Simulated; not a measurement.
# GeSiP2O8, PBE with spin-orbit coupling: a self-consistent calculation at fixed positions

Program: an electronic-structure code (development build), plane waves with its own PAW datasets. The cell is a known structure type with other elements put in, then strained and with its atoms displaced. It was generated, and needn't be a real material.

## Input

Lengths are in Å, energies in eV and positions fractional. Keys for the starting density, mixing and convergence are left out.

```yaml
crystal:
  lattice:
    - [3.874213, 2.385079, 0.045737]
    - [3.919506, -2.456174, 0.042945]
    - [0.566151, -0.010174, -7.298953]
  atoms:
    - { symbol: Ge, position: [0.000697, 0.013047, 0.996372] }
    - { symbol: Si, position: [0.010393, 0.998984, 0.494414] }
    - { symbol: P, position: [0.332091, 0.375343, 0.807837] }
    - { symbol: P, position: [0.624169, 0.647831, 0.208114] }
    - { symbol: O, position: [0.239993, 0.226363, 0.947383] }
    - { symbol: O, position: [0.763868, 0.766441, 0.056209] }
    - { symbol: O, position: [0.30858, 0.322232, 0.618963] }
    - { symbol: O, position: [0.667174, 0.693727, 0.384207] }
    - { symbol: O, position: [0.740594, 0.236108, 0.828698] }
    - { symbol: O, position: [0.766768, 0.252248, 0.185219] }
    - { symbol: O, position: [0.273076, 0.768548, 0.17102] }
    - { symbol: O, position: [0.227733, 0.746577, 0.821004] }
kpoints:
  mp_grid: { grid: [5, 4, 3], shift: [0.0, 0.5, 0.5] }
magnetization:
  noncollinear: true
  spin_orbit: true
scf:
  occupations: { method: gaussian, width: 0.1849 }
hamiltonian:
  pseudopotentials: { kind: paw_fr }
  xc: pbe
basis:
  ecutwfc: 420
```

## Result

- Free energy: -10977.8218 eV per cell, -914.8185 eV per atom (its zero depends on the PAW datasets)
- Energy extrapolated to zero smearing: -10977.8218 eV per cell
- Valence electrons: 76
- k-points at the start of the run: 30
- Spin: spinor wavefunctions, with every site's spin moment under 0.01 μB

Electrons near each atom are the smooth valence density's integral over a sphere (radii in Å: Ge 1.40, Si 1.40, P 1.39, O 0.95). The spheres may overlap, only waves up to 11 Å⁻¹ are summed, and the values aren't ionic charges.

| Atom | Electrons |
|---|---|
| Ge 1 | 15.81 |
| Si 2 | 2.25 |
| P 3 | 10.68 |
| P 4 | 11.21 |
| O 5 | 6.24 |
| O 6 | 6.08 |
| O 7 | 5.94 |
| O 8 | 6.06 |
| O 9 | 5.95 |
| O 10 | 5.89 |
| O 11 | 6.09 |
| O 12 | 5.98 |

Long-wave Fourier components of the smooth valence density, as its integral over the cell times exp(-iG·r), in electrons:

| h k l | d, Å | Re | Im |
|---|---|---|---|
| 0 0 1 | 7.305 | 24.8 | -0.06 |
| 0 1 0 | 4.144 | 7.25 | -0.38 |
| 1 0 0 | 4.076 | 5.93 | -0.74 |
| 1 1 0 | 3.888 | 14.4 | -1.73 |
| 0 1 1 | 3.662 | 25.0 | -1.41 |
| 0 0 2 | 3.652 | 4.81 | 0.94 |
| 1 0 1 | 3.611 | 25.0 | 1.39 |
| 0 1 -1 | 3.549 | 0.45 | -0.55 |
| 1 1 1 | 3.530 | 1.88 | -0.81 |
| 1 0 -1 | 3.510 | -0.50 | -1.74 |
| 1 1 -1 | 3.342 | 23.3 | -0.63 |
| 0 1 2 | 2.791 | 10.5 | 0.00 |
| 1 0 2 | 2.766 | 8.96 | -0.05 |
| 1 1 2 | 2.754 | -3.42 | 0.25 |

This state isn't known to be the ground state.
